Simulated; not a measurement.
# O9Hg3Ti2, PBE: a self-consistent calculation at fixed positions

Program: an electronic-structure code (development build), plane waves with its own PAW datasets. The system is an isolated atom, molecule or cluster in a periodic box.

## Input

Lengths are in Å, energies in eV and positions fractional. Keys for the starting density, mixing and convergence are left out.

```yaml
crystal:
  lattice:
    - [12.925351, 0.0, 0.0]
    - [0.0, 12.925351, 0.0]
    - [0.0, 0.0, 12.925351]
  atoms:
    - { symbol: O, position: [0.587393795, 0.408205197, 0.32243829] }
    - { symbol: O, position: [0.535799868, 0.621582824, 0.32243829] }
    - { symbol: Hg, position: [0.412606205, 0.408205197, 0.32243829] }
    - { symbol: O, position: [0.376806337, 0.529787629, 0.67756171] }
    - { symbol: O, position: [0.5, 0.5, 0.5] }
    - { symbol: O, position: [0.289412541, 0.437992826, 0.5] }
    - { symbol: Ti, position: [0.412606205, 0.408205001, 0.588780855], spin: 1 }
    - { symbol: Hg, position: [0.412606205, 0.651370454, 0.5] }
    - { symbol: O, position: [0.658993531, 0.651370454, 0.5] }
    - { symbol: O, position: [0.710587459, 0.437992826, 0.5] }
    - { symbol: Hg, position: [0.623193663, 0.529787629, 0.67756171] }
    - { symbol: O, position: [0.535799868, 0.378417176, 0.67756171] }
    - { symbol: O, position: [0.448406073, 0.286622372, 0.5] }
    - { symbol: Ti, position: [0.623193663, 0.529787825, 0.411219145], spin: 1 }
kpoints:
  mp_grid: { grid: [1, 1, 1], shift: [0.0, 0.0, 0.0] }
magnetization:
  spin_polarized: true
scf:
  occupations: { method: fermi_dirac }
hamiltonian:
  pseudopotentials: { kind: paw }
  xc: pbe
basis:
  ecutwfc: 420
```

## Result

- Free energy: -51528.0222 eV per cell, -3680.5730 eV per atom (its zero depends on the PAW datasets)
- Energy extrapolated to zero smearing: -51527.8829 eV per cell
- Valence electrons: 138
- k-points at the start of the run: 1
- Spin: collinear
- Total spin moment of the cell: about 0.0 μB

Electrons near each atom are the smooth valence density's integral over a sphere (radii in Å: O 0.95, Hg 1.40, Ti 1.40). The spheres may overlap, only waves up to 11 Å⁻¹ are summed, and the values aren't ionic charges. The spin moments are the program's own, from other spheres that don't overlap.

| Atom | Electrons | Spin moment, μB |
|---|---|---|
| O 1 | 5.41 | -0.44 |
| O 2 | 5.35 | -0.72 |
| Hg 3 | 18.29 | -0.01 |
| O 4 | 5.35 | 0.72 |
| O 5 | 5.62 | 0.00 |
| O 6 | 5.35 | 0.61 |
| Ti 7 | 11.39 | -0.16 |
| Hg 8 | 18.32 | 0.00 |
| O 9 | 5.35 | -0.61 |
| O 10 | 5.32 | -0.82 |
| Hg 11 | 18.29 | 0.01 |
| O 12 | 5.41 | 0.44 |
| O 13 | 5.32 | 0.81 |
| Ti 14 | 11.39 | 0.16 |

Long-wave Fourier components of the smooth valence density, as its integral over the cell times exp(-iG·r), in electrons:

| h k l | d, Å | Re | Im |
|---|---|---|---|
| 0 0 1 | 12.925 | -96.1 | 0.00 |
| 0 1 0 | 12.925 | -108 | -3.05 |
| 1 0 0 | 12.925 | -103 | 0.22 |
| 0 1 1 | 9.140 | 68.3 | -4.89 |
| 0 1 -1 | 9.140 | 77.4 | -0.07 |
| 1 0 1 | 9.140 | 63.2 | 5.09 |
| 1 0 -1 | 9.140 | 77.0 | 0.48 |
| 1 1 0 | 9.140 | 72.0 | -1.72 |
| 1 -1 0 | 9.140 | 87.3 | -7.23 |
| 1 1 1 | 7.463 | -39.1 | 5.81 |
| 1 1 -1 | 7.463 | -56.2 | 1.18 |
| 1 -1 1 | 7.463 | -52.2 | -3.69 |
| 1 -1 -1 | 7.463 | -59.6 | 1.75 |
| 0 0 2 | 6.463 | 19.8 | 0.00 |

This state isn't known to be the ground state.
